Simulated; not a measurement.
# Ba2YO6Re, B3LYP: a self-consistent calculation at fixed positions

Program: an electronic-structure code (development build), plane waves with its own PAW datasets. The cell is strained, with displaced atoms. It was generated, and needn't be a real material.

## Input

Lengths are in Å, energies in eV and positions fractional. Keys for the starting density, mixing and convergence are left out.

```yaml
crystal:
  lattice:
    - [0.01153, 4.254452, 4.233322]
    - [4.261095, -0.022825, 4.267678]
    - [4.212081, 4.239793, 0.026189]
  atoms:
    - { symbol: Ba, position: [0.272453, 0.240024, 0.263738] }
    - { symbol: Ba, position: [0.750663, 0.758806, 0.722087] }
    - { symbol: "Y", position: [0.508143, 0.476592, 0.508853] }
    - { symbol: O, position: [0.749667, 0.240837, 0.252414] }
    - { symbol: O, position: [0.275436, 0.745771, 0.231478] }
    - { symbol: O, position: [0.255981, 0.748477, 0.770579] }
    - { symbol: O, position: [0.740908, 0.251606, 0.774987] }
    - { symbol: O, position: [0.200457, 0.290181, 0.749796] }
    - { symbol: O, position: [0.722877, 0.740901, 0.264725] }
    - { symbol: Re, position: [0.996432, 0.033767, 0.993052] }
kpoints:
  mp_grid: { grid: [2, 2, 2], shift: [0, 0, 0] }
magnetization:
  spin_polarized: false
scf:
  occupations: { method: fermi_dirac }
hamiltonian:
  pseudopotentials: { kind: paw }
  xc: b3lyp
basis:
  ecutwfc: 420
```

## Result

The hybrid ran on the mesh above. Its free energy and density were then corrected to a 4×4×4 mesh, by adding the change that a BLYP run showed between the two meshes.

- Free energy: -30098.0229 eV per cell, -3009.8023 eV per atom (its zero depends on the PAW datasets)
- Valence electrons: 82
- k-points at the start of the run: 8
- Spin: not polarised

Electrons near each atom are the smooth valence density's integral over a sphere (radii in Å: Ba 1.40, Y 1.40, O 0.95, Re 1.40). The spheres may overlap, only waves up to 11 Å⁻¹ are summed, and the values aren't ionic charges.

| Atom | Electrons |
|---|---|
| Ba 1 | 7.35 |
| Ba 2 | 7.35 |
| Y 3 | 9.51 |
| O 4 | 5.77 |
| O 5 | 5.67 |
| O 6 | 5.65 |
| O 7 | 5.74 |
| O 8 | 5.77 |
| O 9 | 5.69 |
| Re 10 | 13.58 |

Long-wave Fourier components of the smooth valence density, as its integral over the cell times exp(-iG·r), in electrons:

| h k l | d, Å | Re | Im |
|---|---|---|---|
| 0 1 0 | 4.939 | 2.42 | -3.15 |
| 1 1 1 | 4.904 | 6.35 | -2.04 |
| 1 0 0 | 4.886 | 1.95 | 0.96 |
| 0 0 1 | 4.864 | 3.43 | 0.70 |
| 1 0 1 | 4.258 | 17.2 | 2.11 |
| 1 1 0 | 4.237 | 17.2 | -2.36 |
| 0 1 1 | 4.230 | 17.1 | -2.87 |
| 1 2 1 | 3.015 | 10.8 | -2.29 |
| 1 -1 0 | 3.014 | 10.2 | 4.30 |
| 0 1 -1 | 3.006 | 10.6 | -0.05 |
| 2 1 1 | 3.001 | 11.3 | -4.38 |
| 1 1 2 | 2.988 | 10.9 | 1.61 |
| 1 0 -1 | 2.973 | 10.8 | -4.29 |
| 1 -1 1 | 2.576 | -1.69 | 2.49 |

A later search on this cell and these settings reached a state 17 meV per atom lower, so the state above isn't the ground state.
